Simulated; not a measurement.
# F6CaPb, r2SCAN: a self-consistent calculation at fixed positions

Program: an electronic-structure code (development build), plane waves with its own PAW datasets. The cell is strained, with displaced atoms. It was generated, and needn't be a real material.

## Input

Lengths are in Å, energies in eV and positions fractional. Keys for the starting density, mixing and convergence are left out.

```yaml
crystal:
  lattice:
    - [0.05974, 4.248203, 4.202065]
    - [4.43216, -0.079656, 4.341461]
    - [4.38951, 4.344949, -0.037006]
  atoms:
    - { symbol: F, position: [0.7245, 0.239786, 0.27031] }
    - { symbol: F, position: [0.216733, 0.779402, 0.214569] }
    - { symbol: F, position: [0.261842, 0.741189, 0.720921] }
    - { symbol: F, position: [0.745189, 0.26527, 0.751419] }
    - { symbol: F, position: [0.261491, 0.251005, 0.762388] }
    - { symbol: F, position: [0.750699, 0.749728, 0.256396] }
    - { symbol: Ca, position: [0.473472, 0.483646, 0.523468] }
    - { symbol: Pb, position: [0.997604, 0.007605, 0.002579] }
kpoints:
  mp_grid: { grid: [4, 4, 4], shift: [0.5, 0.0, 0.5] }
magnetization:
  spin_polarized: false
scf:
  occupations: { method: fermi_dirac }
  lower_state_search: "off"
hamiltonian:
  pseudopotentials: { kind: paw }
  xc: r2scan
basis:
  ecutwfc: 500
```

## Result

- Free energy: -18605.0756 eV per cell, -2325.6345 eV per atom (its zero depends on the PAW datasets)
- Energy extrapolated to zero smearing: -18605.0756 eV per cell
- Valence electrons: 66
- k-points at the start of the run: 32
- Spin: not polarised

Electrons near each atom are the smooth valence density's integral over a sphere (radii in Å: F 0.96, Ca 1.40, Pb 1.40). The spheres may overlap, only waves up to 11 Å⁻¹ are summed, and the values aren't ionic charges.

| Atom | Electrons |
|---|---|
| F 1 | 6.71 |
| F 2 | 6.78 |
| F 3 | 6.71 |
| F 4 | 6.68 |
| F 5 | 6.76 |
| F 6 | 6.69 |
| Ca 7 | 8.98 |
| Pb 8 | 12.01 |

Long-wave Fourier components of the smooth valence density, as its integral over the cell times exp(-iG·r), in electrons:

| h k l | d, Å | Re | Im |
|---|---|---|---|
| 0 1 0 | 5.107 | 3.42 | -1.34 |
| 0 0 1 | 5.041 | 2.58 | 1.06 |
| 1 1 1 | 4.982 | 3.72 | -1.11 |
| 1 0 0 | 4.891 | 2.01 | -0.93 |
| 0 1 1 | 4.380 | 29.5 | -3.25 |
| 1 0 1 | 4.334 | 29.9 | -2.99 |
| 1 1 0 | 4.287 | 28.8 | 3.12 |
| 0 1 -1 | 3.112 | 2.35 | 3.64 |
| 1 2 1 | 3.101 | 2.05 | -1.03 |
| 1 1 2 | 3.088 | 2.90 | -6.20 |
| 1 -1 0 | 3.074 | 2.60 | -2.21 |
| 1 0 -1 | 3.028 | 2.06 | 1.75 |
| 2 1 1 | 2.987 | 2.28 | 2.62 |
| 0 2 1 | 2.658 | 2.40 | -0.79 |

This state isn't known to be the ground state.
